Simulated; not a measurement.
# S4Rb2Nb2, PBE: a self-consistent calculation at fixed positions

Program: an electronic-structure code (development build), plane waves with its own PAW datasets. The cell is a known structure type with other elements put in, then strained and with its atoms displaced. It was generated, and needn't be a real material.

## Input

Lengths are in Å, energies in eV and positions fractional. Keys for the starting density, mixing and convergence are left out.

```yaml
crystal:
  lattice:
    - [1.759213, 3.049115, 0.000855]
    - [-1.760262, 3.04972, 0.000457]
    - [0.001928, 0.003674, 17.063747]
  atoms:
    - { symbol: S, position: [0.323925, 0.349653, 0.145364] }
    - { symbol: S, position: [0.674158, 0.670108, 0.65799] }
    - { symbol: S, position: [0.322983, 0.341613, 0.345326] }
    - { symbol: S, position: [0.625424, 0.679335, 0.848556] }
    - { symbol: Rb, position: [0.009985, 0.983271, 0.00321] }
    - { symbol: Rb, position: [0.006194, 0.006394, 0.500137] }
    - { symbol: Nb, position: [0.993131, 0.003537, 0.251569] }
    - { symbol: Nb, position: [0.028061, 0.977691, 0.7489] }
kpoints:
  mp_grid: { grid: [6, 6, 1], shift: [0.0, 0.0, 0.0] }
magnetization:
  spin_polarized: false
scf:
  occupations: { method: cold, width: 0.0304 }
  lower_state_search: "off"
hamiltonian:
  pseudopotentials: { kind: paw }
  xc: pbe
basis:
  ecutwfc: 420
```

## Result

- Free energy: -19255.6725 eV per cell, -2406.9591 eV per atom (its zero depends on the PAW datasets)
- Energy extrapolated to zero smearing: -19255.6725 eV per cell
- Valence electrons: 68
- k-points at the start of the run: 20
- Spin: not polarised

Electrons near each atom are the smooth valence density's integral over a sphere (radii in Å: S 1.32, Rb 1.40, Nb 1.40). The spheres may overlap, only waves up to 11 Å⁻¹ are summed, and the values aren't ionic charges.

| Atom | Electrons |
|---|---|
| S 1 | 5.31 |
| S 2 | 5.42 |
| S 3 | 5.39 |
| S 4 | 5.35 |
| Rb 5 | 7.51 |
| Rb 6 | 7.50 |
| Nb 7 | 11.08 |
| Nb 8 | 11.18 |

Long-wave Fourier components of the smooth valence density, as its integral over the cell times exp(-iG·r), in electrons:

| h k l | d, Å | Re | Im |
|---|---|---|---|
| 0 0 1 | 17.064 | 0.28 | 0.05 |
| 0 0 2 | 8.532 | -15.3 | -0.30 |
| 0 0 3 | 5.688 | 0.92 | -1.22 |
| 0 0 4 | 4.266 | 17.0 | -0.88 |
| 0 0 5 | 3.413 | -2.27 | -0.41 |
| 1 1 0 | 3.049 | 17.1 | -0.34 |
| 0 1 0 | 3.049 | 16.6 | 1.45 |
| 1 0 0 | 3.048 | 16.5 | -1.85 |
| 1 1 1 | 3.002 | 8.15 | 0.47 |
| 1 1 -1 | 3.002 | -7.73 | 0.36 |
| 0 1 1 | 3.001 | -8.68 | 0.97 |
| 0 1 -1 | 3.001 | 8.21 | 0.35 |
| 1 0 1 | 3.001 | -6.41 | -1.21 |
| 1 0 -1 | 3.000 | 5.19 | 0.41 |

This state isn't known to be the ground state.
